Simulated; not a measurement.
# Ca2O6Sn2, r2SCAN50: a self-consistent calculation at fixed positions

Program: an electronic-structure code (development build), plane waves with its own PAW datasets. The cell is strained, with displaced atoms. It was generated, and needn't be a real material.

## Input

Lengths are in Å, energies in eV and positions fractional. Keys for the starting density, mixing and convergence are left out.

```yaml
crystal:
  lattice:
    - [-0.059443, 3.931614, 3.81126]
    - [3.797147, -0.001298, 3.753114]
    - [3.844092, 3.920413, -0.048243]
  atoms:
    - { symbol: Ca, position: [0.061029, 0.998944, 0.942288] }
    - { symbol: O, position: [0.034073, 0.975245, 0.478791] }
    - { symbol: O, position: [0.495116, 0.485057, 0.023123] }
    - { symbol: O, position: [0.480123, 0.056286, 0.014644] }
    - { symbol: O, position: [0.005696, 0.467115, 0.513143] }
    - { symbol: O, position: [0.467776, 4.1e-05, 0.530166] }
    - { symbol: O, position: [0.045424, 0.461188, 0.010811] }
    - { symbol: Ca, position: [0.532661, 0.529311, 0.469169] }
    - { symbol: Sn, position: [0.234893, 0.262724, 0.215598] }
    - { symbol: Sn, position: [0.714741, 0.773052, 0.78886] }
kpoints:
  mp_grid: { grid: [2, 2, 2], shift: [0, 0, 0] }
magnetization:
  spin_polarized: false
scf:
  occupations: { method: gaussian, width: 0.0168 }
hamiltonian:
  pseudopotentials: { kind: paw }
  xc: r2scan50
basis:
  ecutwfc: 500
```

## Result

The hybrid ran on the mesh above. Its free energy and density were then corrected to a 4×4×4 mesh, by adding the change that an r2SCAN run showed between the two meshes.

- Free energy: -19124.4619 eV per cell, -1912.4462 eV per atom (its zero depends on the PAW datasets)
- Valence electrons: 84
- k-points at the start of the run: 8
- Spin: not polarised

Electrons near each atom are the smooth valence density's integral over a sphere (radii in Å: Ca 1.40, O 0.95, Sn 1.40). The spheres may overlap, only waves up to 11 Å⁻¹ are summed, and the values aren't ionic charges.

| Atom | Electrons |
|---|---|
| Ca 1 | 8.43 |
| O 2 | 5.92 |
| O 3 | 5.97 |
| O 4 | 6.23 |
| O 5 | 5.84 |
| O 6 | 5.86 |
| O 7 | 6.24 |
| Ca 8 | 8.32 |
| Sn 9 | 16.01 |
| Sn 10 | 12.88 |

Long-wave Fourier components of the smooth valence density, as the integral over the cell of the density times exp(-iG·r), in electrons:

| h k l | d, Å | Re | Im |
|---|---|---|---|
| 1 0 0 | 4.508 | -1.76 | -6.37 |
| 0 0 1 | 4.490 | 4.29 | 0.21 |
| 0 1 0 | 4.416 | 0.65 | -2.73 |
| 1 1 1 | 4.414 | -3.45 | 3.51 |
| 1 0 1 | 3.927 | -16.2 | -3.25 |
| 0 1 1 | 3.849 | -16.1 | 2.05 |
| 1 1 0 | 3.805 | -16.9 | -6.09 |
| 1 -1 0 | 2.753 | 16.5 | 0.48 |
| 1 0 -1 | 2.744 | 13.9 | -2.77 |
| 1 1 2 | 2.744 | 15.2 | 5.46 |
| 2 1 1 | 2.736 | 15.6 | -0.47 |
| 0 1 -1 | 2.729 | 15.5 | -8.36 |
| 1 2 1 | 2.669 | 16.6 | -2.28 |
| 2 0 1 | 2.366 | -1.92 | -2.34 |

This state isn't known to be the ground state.
